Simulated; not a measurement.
# EuKS2, PBE: a self-consistent calculation at fixed positions

Program: an electronic-structure code (development build), plane waves with its own PAW datasets. The cell is disordered. It was generated, and needn't be a real material.

## Input

Lengths are in Å, energies in eV and positions fractional. Keys for the starting density, mixing and convergence are left out.

```yaml
crystal:
  lattice:
    - [4.31856, 0.850411, 0.452567]
    - [-0.540012, 5.089196, 0.402681]
    - [0.560423, 0.263483, 5.122748]
  atoms:
    - { symbol: Eu, position: [0.065572, 0.64485, 0.404792] }
    - { symbol: K, position: [0.219584, 0.1072, 0.849751] }
    - { symbol: S, position: [0.630502, 0.461976, 0.013057] }
    - { symbol: S, position: [0.744677, 0.173398, 0.381908] }
kpoints:
  mp_grid: { grid: [4, 4, 4], shift: [0.0, 0.5, 0.0] }
magnetization:
  spin_polarized: false
scf:
  occupations: { method: fermi_dirac }
  lower_state_search: "off"
hamiltonian:
  pseudopotentials: { kind: paw }
  xc: pbe
basis:
  ecutwfc: 420
```

## Result

- Free energy: -12105.1595 eV per cell, -3026.2899 eV per atom (its zero depends on the PAW datasets)
- Energy extrapolated to zero smearing: -12104.7001 eV per cell
- Valence electrons: 38
- k-points at the start of the run: 32
- Spin: not polarised

Electrons near each atom are the smooth valence density's integral over a sphere (radii in Å: Eu 1.40, K 1.40, S 1.32). The spheres may overlap, only waves up to 11 Å⁻¹ are summed, and the values aren't ionic charges.

| Atom | Electrons |
|---|---|
| Eu 1 | 14.68 |
| K 2 | 7.90 |
| S 3 | 5.23 |
| S 4 | 5.29 |

Long-wave Fourier components of the smooth valence density, as its integral over the cell times exp(-iG·r), in electrons:

| h k l | d, Å | Re | Im |
|---|---|---|---|
| 0 1 0 | 5.085 | -5.03 | 0.95 |
| 0 0 1 | 5.012 | -5.67 | -5.25 |
| 1 0 0 | 4.308 | 9.59 | -4.07 |
| 0 1 1 | 3.760 | 9.64 | -1.19 |
| 1 0 1 | 3.667 | -5.57 | -4.48 |
| 1 1 0 | 3.411 | 0.19 | 5.24 |
| 0 1 -1 | 3.405 | -1.96 | -14.1 |
| 1 1 1 | 3.184 | 11.4 | -16.0 |
| 1 -1 0 | 3.175 | -5.95 | -9.41 |
| 1 0 -1 | 2.974 | -12.1 | 4.26 |
| 1 -1 1 | 2.801 | 12.1 | 7.74 |
| 1 -1 -1 | 2.577 | 9.66 | -8.27 |
| 1 1 -1 | 2.558 | -7.33 | -8.92 |
| 0 2 0 | 2.542 | -0.46 | -12.9 |

This state isn't known to be the ground state.
